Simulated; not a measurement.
# SiFe2V, PBEsol with spin-orbit coupling: a self-consistent calculation at fixed positions

Program: an electronic-structure code (development build), plane waves with its own PAW datasets. The cell matches entry 1539793 of the Crystallography Open Database, at 0.980 times its volume per atom.

## Input

Lengths are in Å, energies in eV and positions fractional. Keys for the starting density, mixing and convergence are left out.

```yaml
crystal:
  lattice:
    - [0.0, 2.796433, 2.796433]
    - [2.796433, 0.0, 2.796433]
    - [2.796433, 2.796433, 0.0]
  atoms:
    - { symbol: Si, position: [0.5, 0.5, 0.5] }
    - { symbol: Fe, position: [0.25, 0.25, 0.25], spin: 4, spin_axis: [0.70711, 0.70711, 0.0] }
    - { symbol: Fe, position: [0.75, 0.75, 0.75], spin: 4, spin_axis: [0.70711, 0.70711, 0.0] }
    - { symbol: V, position: [0.0, 0.0, 0.0], spin: 2, spin_axis: [0.70711, 0.70711, 0.0] }
kpoints:
  mp_grid: { grid: [6, 6, 6], shift: [0.0, 0.0, 0.0] }
magnetization:
  noncollinear: true
  spin_orbit: true
scf:
  occupations: { method: fermi_dirac }
hamiltonian:
  pseudopotentials: { kind: paw_fr }
  xc: pbesol
basis:
  ecutwfc: 420
```

## Result

- Free energy: -12407.2991 eV per cell, -3101.8248 eV per atom (its zero depends on the PAW datasets)
- Energy extrapolated to zero smearing: -12407.2338 eV per cell
- Valence electrons: 49
- k-points at the start of the run: 46
- Spin: spinor wavefunctions
- Total spin moment of the cell: about (0.5, 0.5, 0.0) μB

Electrons near each atom are the smooth valence density's integral over a sphere (radii in Å: Si 1.40, Fe 1.40, V 1.40). The spheres may overlap, only waves up to 11 Å⁻¹ are summed, and the values aren't ionic charges. The spin moments are the program's own, under a smooth weight round each atom that overlaps its neighbours', so an atom can show some of a neighbour's spin and they needn't add up to the total.

| Atom | Electrons | Spin moment (x, y, z), μB |
|---|---|---|
| Si 1 | 4.03 | -0.01, -0.01, 0.00 |
| Fe 2 | 16.44 | 0.28, 0.28, 0.00 |
| Fe 3 | 16.44 | 0.28, 0.28, 0.00 |
| V 4 | 12.84 | -0.03, -0.03, 0.00 |

Long-wave Fourier components of the smooth valence density, as its integral over the cell times exp(-iG·r), in electrons:

| h k l | d, Å | Re | Im |
|---|---|---|---|
| 0 0 1 | 3.229 | 7.48 | 0.00 |
| 0 1 0 | 3.229 | 7.48 | 0.00 |
| 1 0 0 | 3.229 | 7.48 | 0.00 |
| 1 1 1 | 3.229 | 7.48 | 0.00 |
| 0 1 1 | 2.796 | -13.3 | 0.00 |
| 1 0 1 | 2.796 | -13.3 | 0.00 |
| 1 1 0 | 2.796 | -13.3 | 0.00 |
| 0 1 -1 | 1.977 | 22.1 | 0.00 |
| 1 0 -1 | 1.977 | 22.1 | 0.00 |
| 1 1 2 | 1.977 | 22.1 | 0.00 |
| 1 2 1 | 1.977 | 22.1 | 0.00 |
| 1 -1 0 | 1.977 | 22.1 | 0.00 |
| 2 1 1 | 1.977 | 22.1 | 0.00 |
| 0 1 2 | 1.686 | 4.65 | 0.00 |

This state isn't known to be the ground state.
